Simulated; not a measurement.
# Re4Si4, a composed functional: a self-consistent calculation at fixed positions

Program: an electronic-structure code (development build), plane waves with its own PAW datasets. The cell matches entry 4124670 of the Crystallography Open Database, at 0.983 times its volume per atom.

## Input

Lengths are in Å, energies in eV and positions fractional. Keys for the starting density, mixing and convergence are left out.

```yaml
crystal:
  lattice:
    - [4.747561, 0.0, 0.0]
    - [0.0, 4.747561, 0.0]
    - [0.0, 0.0, 4.747561]
  atoms:
    - { symbol: Re, position: [0.14, 0.14, 0.14] }
    - { symbol: Re, position: [0.36, 0.86, 0.64] }
    - { symbol: Re, position: [0.64, 0.36, 0.86] }
    - { symbol: Re, position: [0.86, 0.64, 0.36] }
    - { symbol: Si, position: [0.84, 0.84, 0.84] }
    - { symbol: Si, position: [0.66, 0.16, 0.34] }
    - { symbol: Si, position: [0.34, 0.66, 0.16] }
    - { symbol: Si, position: [0.16, 0.34, 0.66] }
kpoints:
  mp_grid: { grid: [4, 4, 4], shift: [0.0, 0.0, 0.0] }
magnetization:
  spin_polarized: false
scf:
  occupations: { method: gaussian, width: 0.0125 }
  lower_state_search: "off"
hamiltonian:
  pseudopotentials: { kind: paw }
  xc: { exchange: rpw86, correlation: lyp }
basis:
  ecutwfc: 420
```

## Result

- Free energy: -46309.6274 eV per cell, -5788.7034 eV per atom (its zero depends on the PAW datasets)
- Energy extrapolated to zero smearing: -46309.6272 eV per cell
- Valence electrons: 76
- k-points at the start of the run: 11
- Spin: not polarised

Electrons near each atom are the smooth valence density's integral over a sphere (radii in Å: Re 1.40, Si 1.40). The spheres may overlap, only waves up to 11 Å⁻¹ are summed, and the values aren't ionic charges.

| Atom | Electrons |
|---|---|
| Re 1 | 14.04 |
| Re 2 | 14.04 |
| Re 3 | 14.04 |
| Re 4 | 14.04 |
| Si 5 | 4.13 |
| Si 6 | 4.13 |
| Si 7 | 4.13 |
| Si 8 | 4.13 |

Long-wave Fourier components of the smooth valence density, as its integral over the cell times exp(-iG·r), in electrons:

| h k l | d, Å | Re | Im |
|---|---|---|---|
| 0 1 1 | 3.357 | 0.00 | -15.5 |
| 0 1 -1 | 3.357 | 0.00 | -15.5 |
| 1 0 1 | 3.357 | 0.00 | -15.5 |
| 1 0 -1 | 3.357 | 0.00 | 15.5 |
| 1 1 0 | 3.357 | 0.00 | -15.5 |
| 1 -1 0 | 3.357 | 0.00 | -15.5 |
| 1 1 1 | 2.741 | 8.29 | 11.5 |
| 1 1 -1 | 2.741 | 8.29 | -11.5 |
| 1 -1 1 | 2.741 | 8.29 | -11.5 |
| 1 -1 -1 | 2.741 | 8.29 | 11.5 |
| 0 0 2 | 2.374 | -5.30 | 0.00 |
| 0 2 0 | 2.374 | -5.30 | 0.00 |
| 2 0 0 | 2.374 | -5.30 | 0.00 |
| 0 1 2 | 2.123 | 0.00 | -12.3 |

This state isn't known to be the ground state.
